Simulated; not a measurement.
# Ag2Ho, PBE: a self-consistent calculation at fixed positions

Program: an electronic-structure code (development build), plane waves with its own PAW datasets. The cell is a known structure type with other elements put in, then strained and with its atoms displaced. It was generated, and needn't be a real material.

## Input

Lengths are in Å, energies in eV and positions fractional. Keys for the starting density, mixing and convergence are left out.

```yaml
crystal:
  lattice:
    - [0.048889, 3.63343, -0.043581]
    - [3.625035, 0.048889, 0.047473]
    - [1.777758, 1.89551, -4.533379]
  atoms:
    - { symbol: Ag, position: [0.316933, 0.325932, 0.350713] }
    - { symbol: Ag, position: [0.688674, 0.686226, 0.649502] }
    - { symbol: Ho, position: [0.99958, 0.002202, 0.99907] }
kpoints:
  mp_grid: { grid: [5, 5, 4], shift: [0.0, 0.5, 0.5] }
magnetization:
  spin_polarized: false
scf:
  occupations: { method: fermi_dirac }
  lower_state_search: "off"
hamiltonian:
  pseudopotentials: { kind: paw }
  xc: pbe
basis:
  ecutwfc: 420
```

## Result

- Free energy: -26498.7362 eV per cell, -8832.9121 eV per atom (its zero depends on the PAW datasets)
- Energy extrapolated to zero smearing: -26498.3799 eV per cell
- Valence electrons: 59
- k-points at the start of the run: 50
- Spin: not polarised

Electrons near each atom are the smooth valence density's integral over a sphere (radii in Å: Ag 1.40, Ho 1.40). The spheres may overlap, only waves up to 11 Å⁻¹ are summed, and the values aren't ionic charges.

| Atom | Electrons |
|---|---|
| Ag 1 | 18.18 |
| Ag 2 | 18.18 |
| Ho 3 | 19.04 |

Long-wave Fourier components of the smooth valence density, as its integral over the cell times exp(-iG·r), in electrons:

| h k l | d, Å | Re | Im |
|---|---|---|---|
| 0 0 1 | 4.533 | -1.70 | 0.11 |
| 1 0 1 | 3.400 | 0.66 | 0.38 |
| 0 1 0 | 3.396 | 3.01 | 0.24 |
| 1 0 0 | 3.343 | 3.87 | 0.23 |
| 0 1 1 | 3.334 | 1.50 | 0.39 |
| 1 1 1 | 2.601 | 34.5 | -1.33 |
| 1 -1 0 | 2.530 | 33.8 | 0.65 |
| 0 1 -1 | 2.352 | 31.1 | -0.97 |
| 1 0 2 | 2.352 | 31.3 | -0.22 |
| 1 0 -1 | 2.296 | 30.2 | -0.36 |
| 0 1 2 | 2.291 | 30.4 | -0.80 |
| 0 0 2 | 2.267 | 4.88 | 0.14 |
| 1 1 0 | 2.257 | -2.03 | 0.60 |
| 1 1 2 | 2.254 | 0.98 | 0.57 |

This state isn't known to be the ground state.
